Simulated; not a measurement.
# SrBr2Se2, revPBE: a self-consistent calculation at fixed positions

Program: an electronic-structure code (development build), plane waves with its own PAW datasets. The cell is a known structure type with other elements put in, then strained and with its atoms displaced. It was generated, and needn't be a real material.

## Input

Lengths are in Å, energies in eV and positions fractional. Keys for the starting density, mixing and convergence are left out.

```yaml
crystal:
  lattice:
    - [-0.002313, 4.421026, 0.002731]
    - [4.394401, -0.002313, 0.005151]
    - [2.187207, 2.204671, -7.608346]
  atoms:
    - { symbol: Sr, position: [0.942274, 0.989959, 0.025708] }
    - { symbol: Br, position: [0.771676, 0.242729, 0.47745] }
    - { symbol: Br, position: [0.193626, 0.690122, 0.509195] }
    - { symbol: Se, position: [0.368598, 0.315142, 0.320342] }
    - { symbol: Se, position: [0.718907, 0.642894, 0.70601] }
kpoints:
  mp_grid: { grid: [4, 4, 3], shift: [0.0, 0.0, 0.0] }
magnetization:
  spin_polarized: false
scf:
  occupations: { method: methfessel_paxton, width: 0.0864 }
  lower_state_search: "off"
hamiltonian:
  pseudopotentials: { kind: paw }
  xc: revpbe
basis:
  ecutwfc: 420
```

## Result

- Free energy: -20068.4041 eV per cell, -4013.6808 eV per atom (its zero depends on the PAW datasets)
- Energy extrapolated to zero smearing: -20068.4037 eV per cell
- Valence electrons: 56
- k-points at the start of the run: 26
- Spin: not polarised

Electrons near each atom are the smooth valence density's integral over a sphere (radii in Å: Sr 1.40, Br 1.40, Se 1.40). The spheres may overlap, only waves up to 11 Å⁻¹ are summed, and the values aren't ionic charges.

| Atom | Electrons |
|---|---|
| Sr 1 | 7.90 |
| Br 2 | 6.20 |
| Br 3 | 6.34 |
| Se 4 | 15.03 |
| Se 5 | 15.06 |

Long-wave Fourier components of the smooth valence density, as its integral over the cell times exp(-iG·r), in electrons:

| h k l | d, Å | Re | Im |
|---|---|---|---|
| 0 0 1 | 7.612 | -14.2 | -0.95 |
| 1 0 0 | 4.247 | -3.44 | 5.87 |
| 1 0 1 | 4.244 | -11.7 | 7.33 |
| 0 1 0 | 4.225 | -8.47 | -1.63 |
| 0 1 1 | 4.219 | -9.36 | -1.30 |
| 0 0 2 | 3.806 | -5.23 | 1.90 |
| 1 0 -1 | 3.336 | 24.8 | -1.85 |
| 1 0 2 | 3.331 | 24.7 | -8.67 |
| 0 1 -1 | 3.326 | 28.8 | 6.28 |
| 0 1 2 | 3.318 | 27.0 | -1.96 |
| 1 -1 0 | 3.118 | 18.9 | -6.82 |
| 1 1 1 | 3.115 | 20.5 | -5.71 |
| 1 -1 1 | 2.886 | 4.28 | 3.05 |
| 1 1 0 | 2.885 | -2.51 | 4.90 |

This state isn't known to be the ground state.
